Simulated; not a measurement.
# CsNbF3, PBE: a self-consistent calculation at fixed positions

Program: an electronic-structure code (development build), plane waves with its own PAW datasets. The cell is a slab in vacuum. It was generated, and needn't be a real material.

## Input

Lengths are in Å, energies in eV and positions fractional. Keys for the starting density, mixing and convergence are left out.

```yaml
crystal:
  lattice:
    - [4.166747, 0.0, 0.0]
    - [0.009623, 4.271247, 0.0]
    - [0.0, 0.0, 12.324519]
  atoms:
    - { symbol: Cs, position: [0.979608, 0.002652, 0.084266] }
    - { symbol: Nb, position: [0.447332, 0.548998, 0.245738] }
    - { symbol: F, position: [0.006831, 0.561419, 0.263814] }
    - { symbol: F, position: [0.535967, 0.059218, 0.258462] }
    - { symbol: F, position: [0.452057, 0.493308, 0.089201] }
kpoints:
  mp_grid: { grid: [4, 4, 1], shift: [0.5, 0.0, 0.0] }
magnetization:
  spin_polarized: false
scf:
  occupations: { method: fermi_dirac }
  lower_state_search: "off"
hamiltonian:
  pseudopotentials: { kind: paw }
  xc: pbe
basis:
  ecutwfc: 420
```

## Result

- Free energy: -12648.4012 eV per cell, -2529.6802 eV per atom (its zero depends on the PAW datasets)
- Energy extrapolated to zero smearing: -12648.2935 eV per cell
- Valence electrons: 43
- k-points at the start of the run: 8
- Spin: not polarised

Electrons near each atom are the smooth valence density's integral over a sphere (radii in Å: Cs 1.40, Nb 1.40, F 0.96). The spheres may overlap, only waves up to 11 Å⁻¹ are summed, and the values aren't ionic charges.

| Atom | Electrons |
|---|---|
| Cs 1 | 6.73 |
| Nb 2 | 11.84 |
| F 3 | 6.79 |
| F 4 | 6.71 |
| F 5 | 6.75 |

Long-wave Fourier components of the smooth valence density, as its integral over the cell times exp(-iG·r), in electrons:

| h k l | d, Å | Re | Im |
|---|---|---|---|
| 0 0 1 | 12.325 | 12.3 | -34.0 |
| 0 0 2 | 6.162 | -17.8 | -10.6 |
| 0 1 0 | 4.271 | -9.79 | 2.44 |
| 1 0 0 | 4.167 | -9.48 | -2.97 |
| 0 0 3 | 4.108 | 1.04 | 9.84 |
| 0 1 1 | 4.036 | 1.29 | 8.88 |
| 0 1 -1 | 4.036 | -3.76 | -9.32 |
| 1 0 1 | 3.947 | -3.87 | 7.65 |
| 1 0 -1 | 3.947 | 0.82 | -10.1 |
| 0 1 2 | 3.510 | 6.58 | -0.65 |
| 0 1 -2 | 3.510 | 6.94 | -4.55 |
| 1 0 2 | 3.452 | 5.29 | 3.54 |
| 1 0 -2 | 3.452 | 8.21 | -1.60 |
| 0 0 4 | 3.081 | 12.5 | -9.37 |

This state isn't known to be the ground state.
